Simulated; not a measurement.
# Ce2H2Sn2Co2, r2SCAN +U: a self-consistent calculation at fixed positions

Program: an electronic-structure code (development build), plane waves with its own PAW datasets. The cell is a known structure type with other elements put in, at an estimated volume. It was generated, and needn't be a real material.

## Input

Lengths are in Å, energies in eV and positions fractional. Keys for the starting density, mixing and convergence are left out.

```yaml
crystal:
  lattice:
    - [4.15484339, 0.0, 0.0]
    - [0.0, 4.15484339, 0.0]
    - [0.0, 0.0, 7.95488093]
  atoms:
    - { symbol: Ce, position: [0.25, 0.25, 0.6709], spin: 1.0 }
    - { symbol: Ce, position: [0.75, 0.75, 0.3291], spin: -1.0 }
    - { symbol: H, position: [0.25, 0.75, 0.5] }
    - { symbol: H, position: [0.75, 0.25, 0.5] }
    - { symbol: Sn, position: [0.25, 0.25, 0.1643] }
    - { symbol: Sn, position: [0.75, 0.75, 0.8357] }
    - { symbol: Co, position: [0.75, 0.25, 0.0], spin: 3.0 }
    - { symbol: Co, position: [0.25, 0.75, 0.0], spin: -3.0 }
kpoints:
  mp_grid: { grid: [4, 4, 3], shift: [0.5, 0.5, 0.0] }
magnetization:
  spin_polarized: true
scf:
  occupations: { method: fermi_dirac }
hamiltonian:
  pseudopotentials: { kind: paw }
  xc: r2scan
  hubbard:
    projectors: all-electron-ortho-atomic
    sites:
      - { species: Ce, l: f, u_eff: 3.39 }
      - { species: Co, l: d, u_eff: 4.69 }
basis:
  ecutwfc: 500
```

## Result

- Free energy: -35550.8440 eV per cell, -4443.8555 eV per atom (its zero depends on the PAW datasets)
- Energy extrapolated to zero smearing: -35550.7877 eV per cell
- Valence electrons: 88
- k-points at the start of the run: 24 (the crystal's symmetry wasn't imposed)
- Spin: collinear
- Total spin moment of the cell: about 0.0 μB

Electrons near each atom are the smooth valence density's integral over a sphere (radii in Å: Ce 1.40, H 0.66, Sn 1.40, Co 1.39). The spheres may overlap, only waves up to 11 Å⁻¹ are summed, and the values aren't ionic charges. The spin moments are the program's own, from other spheres that don't overlap.

| Atom | Electrons | Spin moment, μB |
|---|---|---|
| Ce 1 | 9.29 | 0.95 |
| Ce 2 | 9.29 | -0.95 |
| H 3 | 0.66 | 0.01 |
| H 4 | 0.66 | -0.01 |
| Sn 5 | 12.74 | 0.01 |
| Sn 6 | 12.74 | -0.01 |
| Co 7 | 16.82 | 1.84 |
| Co 8 | 16.82 | -1.84 |

Long-wave Fourier components of the smooth valence density, as its integral over the cell times exp(-iG·r), in electrons:

| h k l | d, Å | Re | Im |
|---|---|---|---|
| 0 0 1 | 7.955 | 33.8 | 0.00 |
| 0 0 2 | 3.977 | 13.1 | 0.00 |
| 0 1 1 | 3.683 | -5.72 | 0.00 |
| 0 1 -1 | 3.683 | 5.72 | 0.00 |
| 1 0 1 | 3.683 | -5.72 | 0.00 |
| 1 0 -1 | 3.683 | 5.72 | 0.00 |
| 1 1 0 | 2.938 | 1.64 | 0.00 |
| 1 -1 0 | 2.938 | -1.63 | 0.00 |
| 0 1 2 | 2.873 | -20.9 | 0.00 |
| 0 1 -2 | 2.873 | 20.9 | 0.00 |
| 1 0 2 | 2.873 | -20.9 | 0.00 |
| 1 0 -2 | 2.873 | 20.9 | 0.00 |
| 1 1 1 | 2.756 | 18.6 | 0.00 |
| 1 1 -1 | 2.756 | 18.6 | 0.00 |

This state isn't known to be the ground state. An open f shell has many self-consistent states, and a run often ends in a higher one.
